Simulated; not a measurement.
# O10V4Li2, PBE: a self-consistent calculation at fixed positions

Program: an electronic-structure code (development build), plane waves with its own PAW datasets. The cell is strained, with displaced atoms. It was generated, and needn't be a real material.

## Input

Lengths are in Å, energies in eV and positions fractional. Keys for the starting density, mixing and convergence are left out.

```yaml
crystal:
  lattice:
    - [-10.98243414, -0.09335773, -0.00749624]
    - [-0.03992714, -4.91518476, 1.75077003]
    - [0.04232878, 4.91769654, 1.75767776]
  atoms:
    - { symbol: O, position: [0.87146687, 0.95414852, 0.04768189] }
    - { symbol: O, position: [0.12555402, 0.04611591, 0.95146484] }
    - { symbol: O, position: [0.37206889, 0.04508872, 0.94487827] }
    - { symbol: O, position: [0.62615197, 0.94576374, 0.04005978] }
    - { symbol: V, position: [0.59832376, 0.79508728, 0.20286788] }
    - { symbol: V, position: [0.40191421, 0.20698292, 0.79021605] }
    - { symbol: V, position: [0.09934985, 0.20948319, 0.79881154] }
    - { symbol: V, position: [0.9011357, 0.79271079, 0.20710328] }
    - { symbol: O, position: [0.92734941, 0.24248176, 0.76320536] }
    - { symbol: O, position: [0.07546028, 0.76399678, 0.24043546] }
    - { symbol: O, position: [0.4282076, 0.75967352, 0.23148005] }
    - { symbol: O, position: [0.57488965, 0.24536737, 0.76637481] }
    - { symbol: Li, position: [0.2493301, 0.89591579, 0.11688479] }
    - { symbol: Li, position: [0.75161685, 0.11692553, 0.89458676] }
    - { symbol: O, position: [0.748478, 0.7252035, 0.2939271] }
    - { symbol: O, position: [0.25291997, 0.29226103, 0.72013192] }
kpoints:
  mp_grid: { grid: [2, 5, 5], shift: [0.5, 0.5, 0.0] }
magnetization:
  spin_polarized: false
scf:
  occupations: { method: fermi_dirac }
  lower_state_search: "off"
hamiltonian:
  pseudopotentials: { kind: paw }
  xc: pbe
basis:
  ecutwfc: 420
```

## Result

- Free energy: -17745.7970 eV per cell, -1109.1123 eV per atom (its zero depends on the PAW datasets)
- Energy extrapolated to zero smearing: -17745.7311 eV per cell
- Valence electrons: 118
- k-points at the start of the run: 25
- Spin: not polarised

Electrons near each atom are the smooth valence density's integral over a sphere (radii in Å: O 0.95, V 1.40, Li 1.40). The spheres may overlap, only waves up to 11 Å⁻¹ are summed, and the values aren't ionic charges.

| Atom | Electrons |
|---|---|
| O 1 | 5.72 |
| O 2 | 5.76 |
| O 3 | 5.73 |
| O 4 | 5.76 |
| V 5 | 14.69 |
| V 6 | 14.59 |
| V 7 | 14.55 |
| V 8 | 14.44 |
| O 9 | 5.85 |
| O 10 | 5.84 |
| O 11 | 5.85 |
| O 12 | 5.84 |
| Li 13 | 3.25 |
| Li 14 | 3.26 |
| O 15 | 5.78 |
| O 16 | 5.79 |

Long-wave Fourier components of the smooth valence density, as its integral over the cell times exp(-iG·r), in electrons:

| h k l | d, Å | Re | Im |
|---|---|---|---|
| 1 0 0 | 10.981 | -0.23 | 0.03 |
| 2 0 0 | 5.491 | 10.9 | -0.16 |
| 0 1 -1 | 4.916 | -48.5 | 0.54 |
| 1 1 -1 | 4.515 | -10.4 | -0.55 |
| 1 -1 1 | 4.459 | 10.9 | 0.83 |
| 2 1 -1 | 3.693 | -14.2 | -0.09 |
| 3 0 0 | 3.660 | -0.10 | -0.07 |
| 2 -1 1 | 3.632 | -14.0 | -0.42 |
| 0 0 1 | 3.306 | 30.3 | 0.46 |
| 0 1 0 | 3.303 | 29.5 | 0.16 |
| 1 0 -1 | 3.172 | -21.3 | 0.25 |
| 1 1 0 | 3.167 | -21.2 | 0.09 |
| 1 0 1 | 3.159 | 21.1 | -0.53 |
| 1 -1 0 | 3.159 | 21.4 | 0.58 |

This state isn't known to be the ground state.
